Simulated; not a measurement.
# Cl10Sc2, r2SCAN: a self-consistent calculation at fixed positions

Program: an electronic-structure code (development build), plane waves with its own PAW datasets. The cell is a known structure type with other elements put in, then strained and with its atoms displaced. It was generated, and needn't be a real material.

## Input

Lengths are in Å, energies in eV and positions fractional. Keys for the starting density, mixing and convergence are left out.

```yaml
crystal:
  lattice:
    - [3.996331, 5.778864, -0.01169]
    - [4.088016, -5.843245, -0.072335]
    - [2.336874, -0.060999, -8.229012]
  atoms:
    - { symbol: Cl, position: [0.295619, 0.709581, 0.753224] }
    - { symbol: Cl, position: [0.714994, 0.293628, 0.252108] }
    - { symbol: Cl, position: [0.378138, 0.256301, 0.665592] }
    - { symbol: Cl, position: [0.738155, 0.612634, 0.837673] }
    - { symbol: Cl, position: [0.62316, 0.749727, 0.334934] }
    - { symbol: Cl, position: [0.239242, 0.381364, 0.157247] }
    - { symbol: Cl, position: [0.134107, 0.859732, 0.431172] }
    - { symbol: Cl, position: [0.130276, 0.881557, 0.061762] }
    - { symbol: Cl, position: [0.865336, 0.127214, 0.560952] }
    - { symbol: Cl, position: [0.861743, 0.132749, 0.945678] }
    - { symbol: Sc, position: [0.082227, 0.944457, 0.738474] }
    - { symbol: Sc, position: [0.929453, 0.070999, 0.253893] }
kpoints:
  mp_grid: { grid: [3, 3, 3], shift: [0.5, 0.5, 0.0] }
magnetization:
  spin_polarized: false
scf:
  occupations: { method: fermi_dirac, width: 0.011 }
  lower_state_search: "off"
hamiltonian:
  pseudopotentials: { kind: paw }
  xc: r2scan
basis:
  ecutwfc: 500
```

## Result

- Free energy: -15130.1119 eV per cell, -1260.8427 eV per atom (its zero depends on the PAW datasets)
- Energy extrapolated to zero smearing: -15130.1030 eV per cell
- Valence electrons: 92
- k-points at the start of the run: 14
- Spin: not polarised

Electrons near each atom are the smooth valence density's integral over a sphere (radii in Å: Cl 1.28, Sc 1.40). The spheres may overlap, only waves up to 11 Å⁻¹ are summed, and the values aren't ionic charges.

| Atom | Electrons |
|---|---|
| Cl 1 | 5.99 |
| Cl 2 | 6.01 |
| Cl 3 | 6.12 |
| Cl 4 | 6.01 |
| Cl 5 | 6.07 |
| Cl 6 | 6.08 |
| Cl 7 | 6.07 |
| Cl 8 | 6.06 |
| Cl 9 | 6.10 |
| Cl 10 | 6.04 |
| Sc 11 | 9.27 |
| Sc 12 | 9.37 |

Long-wave Fourier components of the smooth valence density, as its integral over the cell times exp(-iG·r), in electrons:

| h k l | d, Å | Re | Im |
|---|---|---|---|
| 0 0 1 | 8.204 | -0.34 | -0.49 |
| 0 1 0 | 6.487 | 21.0 | -1.04 |
| 1 0 0 | 6.413 | 20.5 | -0.27 |
| 0 1 1 | 5.821 | -13.0 | -1.10 |
| 1 -1 0 | 5.810 | 15.2 | 0.94 |
| 1 0 1 | 5.727 | 13.6 | -1.88 |
| 1 -1 -1 | 4.765 | -12.7 | -0.15 |
| 1 -1 1 | 4.719 | 12.5 | 1.18 |
| 0 1 -1 | 4.577 | 3.04 | -0.40 |
| 1 0 -1 | 4.571 | -5.98 | 1.71 |
| 0 0 2 | 4.102 | -19.6 | -0.59 |
| 1 1 1 | 3.965 | 0.27 | -0.69 |
| 0 1 2 | 3.923 | -12.9 | -0.94 |
| 1 0 2 | 3.881 | -12.8 | -0.69 |

This state isn't known to be the ground state.
